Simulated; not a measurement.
# Na4O7BGa4, r2SCAN: a self-consistent calculation at fixed positions

Program: an electronic-structure code (development build), plane waves with its own PAW datasets. The cell is a crystal's, with a point defect. It was generated, and needn't be a real material.

## Input

Lengths are in Å, energies in eV and positions fractional. Keys for the starting density, mixing and convergence are left out.

```yaml
crystal:
  lattice:
    - [5.450381, -0.044071, -0.014108]
    - [-0.057763, 7.152336, 0.018988]
    - [-0.013595, 0.01396, 5.192791]
  atoms:
    - { symbol: Na, position: [0.575193, 0.868073, 0.013582] }
    - { symbol: Na, position: [0.440045, 0.128854, 0.52264] }
    - { symbol: Na, position: [0.940265, 0.385467, 0.500004] }
    - { symbol: Na, position: [0.068032, 0.62045, 0.993585] }
    - { symbol: O, position: [0.384803, 0.164782, 0.085364] }
    - { symbol: B, position: [0.621264, 0.840335, 0.586991] }
    - { symbol: O, position: [0.116373, 0.653439, 0.61044] }
    - { symbol: O, position: [0.879723, 0.338211, 0.069406] }
    - { symbol: O, position: [0.982183, 0.923949, 0.162328] }
    - { symbol: O, position: [0.041327, 0.084748, 0.685331] }
    - { symbol: O, position: [0.53521, 0.387747, 0.660758] }
    - { symbol: O, position: [0.469601, 0.598154, 0.144574] }
    - { symbol: Ga, position: [0.077563, 0.127671, 0.002617] }
    - { symbol: Ga, position: [0.942112, 0.876325, 0.494439] }
    - { symbol: Ga, position: [0.436701, 0.62544, 0.501512] }
    - { symbol: Ga, position: [0.565136, 0.365184, 0.999181] }
kpoints:
  mp_grid: { grid: [4, 3, 4], shift: [0.5, 0.0, 0.5] }
magnetization:
  spin_polarized: false
scf:
  occupations: { method: fermi_dirac }
  lower_state_search: "off"
hamiltonian:
  pseudopotentials: { kind: paw }
  xc: r2scan
basis:
  ecutwfc: 500
```

## Result

- Free energy: -25255.5421 eV per cell, -1578.4714 eV per atom (its zero depends on the PAW datasets)
- Energy extrapolated to zero smearing: -25255.4673 eV per cell
- Valence electrons: 133
- k-points at the start of the run: 24
- Spin: not polarised

Electrons near each atom are the smooth valence density's integral over a sphere (radii in Å: Na 1.40, O 0.95, B 1.15, Ga 1.40). The spheres may overlap, only waves up to 11 Å⁻¹ are summed, and the values aren't ionic charges.

| Atom | Electrons |
|---|---|
| Na 1 | 8.55 |
| Na 2 | 8.66 |
| Na 3 | 8.47 |
| Na 4 | 8.62 |
| O 5 | 5.87 |
| B 6 | 2.97 |
| O 7 | 5.76 |
| O 8 | 5.81 |
| O 9 | 5.86 |
| O 10 | 5.87 |
| O 11 | 5.80 |
| O 12 | 5.75 |
| Ga 13 | 14.26 |
| Ga 14 | 13.42 |
| Ga 15 | 13.13 |
| Ga 16 | 13.80 |

Long-wave Fourier components of the smooth valence density, as its integral over the cell times exp(-iG·r), in electrons:

| h k l | d, Å | Re | Im |
|---|---|---|---|
| 0 1 0 | 7.152 | -1.47 | -3.95 |
| 1 0 0 | 5.450 | 2.33 | -3.42 |
| 0 0 1 | 5.193 | 4.61 | 0.80 |
| 1 -1 0 | 4.369 | 15.9 | -4.76 |
| 1 1 0 | 4.301 | 18.8 | 1.36 |
| 0 1 1 | 4.213 | 4.76 | -17.7 |
| 0 1 -1 | 4.191 | -1.42 | -14.1 |
| 1 0 -1 | 3.769 | -3.89 | -0.15 |
| 1 0 1 | 3.750 | 0.43 | 2.44 |
| 0 2 0 | 3.576 | -0.50 | -3.29 |
| 1 -1 -1 | 3.355 | -1.60 | -1.34 |
| 1 -1 1 | 3.331 | 3.93 | -5.36 |
| 1 1 -1 | 3.314 | 0.73 | -9.69 |
| 1 1 1 | 3.311 | -4.92 | -7.80 |

This state isn't known to be the ground state.
